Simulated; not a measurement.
# H2Se4, PBEsol: a self-consistent calculation at fixed positions

Program: an electronic-structure code (development build), plane waves with its own PAW datasets. The cell is a known structure type with other elements put in, at an estimated volume. It was generated, and needn't be a real material.

## Input

Lengths are in Å, energies in eV and positions fractional. Keys for the starting density, mixing and convergence are left out.

```yaml
crystal:
  lattice:
    - [3.083135, 0.0, 0.0]
    - [-1.541567, 2.670077, 0.0]
    - [0.0, 0.0, 12.174718]
  atoms:
    - { symbol: H, position: [0.33333, 0.66667, 0.25] }
    - { symbol: H, position: [0.66666, 0.33333, 0.75] }
    - { symbol: Se, position: [0.33333, 0.66667, 0.6211] }
    - { symbol: Se, position: [0.66666, 0.33333, 0.1211] }
    - { symbol: Se, position: [0.33333, 0.66667, 0.8789] }
    - { symbol: Se, position: [0.66667, 0.33334, 0.3789] }
kpoints:
  mp_grid: { grid: [7, 7, 2], shift: [0.0, 0.0, 0.5] }
magnetization:
  spin_polarized: false
scf:
  occupations: { method: fermi_dirac }
  lower_state_search: "off"
hamiltonian:
  pseudopotentials: { kind: paw }
  xc: pbesol
basis:
  ecutwfc: 420
```

## Result

- Free energy: -21723.0807 eV per cell, -3620.5135 eV per atom (its zero depends on the PAW datasets)
- Energy extrapolated to zero smearing: -21723.0152 eV per cell
- Valence electrons: 66
- k-points at the start of the run: 8
- Spin: not polarised

Electrons near each atom are the smooth valence density's integral over a sphere (radii in Å: H 0.66, Se 1.40). The spheres may overlap, only waves up to 11 Å⁻¹ are summed, and the values aren't ionic charges.

| Atom | Electrons |
|---|---|
| H 1 | 0.44 |
| H 2 | 0.44 |
| Se 3 | 14.67 |
| Se 4 | 14.67 |
| Se 5 | 14.67 |
| Se 6 | 14.67 |

Long-wave Fourier components of the smooth valence density, as its integral over the cell times exp(-iG·r), in electrons:

| h k l | d, Å | Re | Im |
|---|---|---|---|
| 0 0 2 | 6.087 | 1.09 | 0.00 |
| 0 0 4 | 3.044 | -42.1 | 0.00 |
| 1 0 0 | 2.670 | -20.3 | 0.00 |
| 1 -1 0 | 2.670 | -20.3 | 0.00 |
| 0 1 0 | 2.670 | -20.3 | 0.00 |
| 1 0 1 | 2.608 | 22.5 | 0.00 |
| 1 0 -1 | 2.608 | -22.5 | 0.00 |
| 1 -1 1 | 2.608 | -22.5 | 0.00 |
| 1 -1 -1 | 2.608 | 22.5 | 0.00 |
| 0 1 1 | 2.608 | -22.5 | 0.00 |
| 0 1 -1 | 2.608 | 22.5 | 0.00 |
| 1 0 2 | 2.445 | -0.47 | 0.00 |
| 1 0 -2 | 2.445 | -0.47 | 0.00 |
| 1 -1 2 | 2.445 | -0.47 | 0.00 |

This state isn't known to be the ground state.
